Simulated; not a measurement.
# Pr2Co2AlC, a composed functional: a self-consistent calculation at fixed positions

Program: an electronic-structure code (development build), plane waves with its own PAW datasets. The cell is strained, with displaced atoms. It was generated, and needn't be a real material.

## Input

Lengths are in Å, energies in eV and positions fractional. Keys for the starting density, mixing and convergence are left out.

```yaml
crystal:
  lattice:
    - [-2.099622, 3.10713, 4.492693]
    - [4.197231, -0.003153, 0.00124]
    - [2.094953, 3.112906, -4.498867]
  atoms:
    - { symbol: Pr, position: [0.213451, 0.682651, 0.875345] }
    - { symbol: Pr, position: [0.833562, 0.290099, 0.232808] }
    - { symbol: Co, position: [0.274562, 0.973024, 0.267695] }
    - { symbol: Co, position: [0.752185, 0.999026, 0.709025] }
    - { symbol: Al, position: [0.442574, 0.446692, 0.483787] }
    - { symbol: C, position: [0.013427, 0.012169, 0.018582] }
kpoints:
  mp_grid: { grid: [4, 5, 4], shift: [0.5, 0.0, 0.5] }
magnetization:
  spin_polarized: false
scf:
  occupations: { method: fermi_dirac }
  lower_state_search: standard
hamiltonian:
  pseudopotentials: { kind: paw }
  xc: { exchange: r2scan, correlation: pbe }
basis:
  ecutwfc: 500
```

## Result

- Free energy: -24947.1151 eV per cell, -4157.8525 eV per atom (its zero depends on the PAW datasets)
- Energy extrapolated to zero smearing: -24946.7818 eV per cell
- Valence electrons: 67
- k-points at the start of the run: 40
- Spin: not polarised

Electrons near each atom are the smooth valence density's integral over a sphere (radii in Å: Pr 1.40, Co 1.39, Al 1.40, C 1.06). The spheres may overlap, only waves up to 11 Å⁻¹ are summed, and the values aren't ionic charges.

| Atom | Electrons |
|---|---|
| Pr 1 | 10.41 |
| Pr 2 | 10.40 |
| Co 3 | 17.58 |
| Co 4 | 16.92 |
| Al 5 | 2.18 |
| C 6 | 4.28 |

Long-wave Fourier components of the smooth valence density, as its integral over the cell times exp(-iG·r), in electrons:

| h k l | d, Å | Re | Im |
|---|---|---|---|
| 0 0 1 | 5.120 | 3.61 | -3.70 |
| 1 0 0 | 5.111 | 6.40 | -1.80 |
| 1 0 -1 | 4.496 | 22.4 | -6.40 |
| 0 1 0 | 3.804 | 24.8 | 1.39 |
| 1 -1 -1 | 3.803 | 22.1 | -7.22 |
| 1 -1 0 | 3.482 | -13.5 | 3.81 |
| 0 1 1 | 3.477 | -12.2 | 2.77 |
| 1 0 1 | 3.110 | -11.7 | -5.41 |
| 0 1 -1 | 2.755 | 2.44 | 2.91 |
| 1 -1 -2 | 2.751 | 2.75 | 4.47 |
| 2 -1 -1 | 2.751 | 7.92 | 0.15 |
| 1 1 0 | 2.750 | 10.0 | -0.58 |
| 1 0 -2 | 2.703 | -12.7 | -2.71 |
| 2 0 -1 | 2.698 | -5.85 | -0.85 |

This state isn't known to be the ground state.
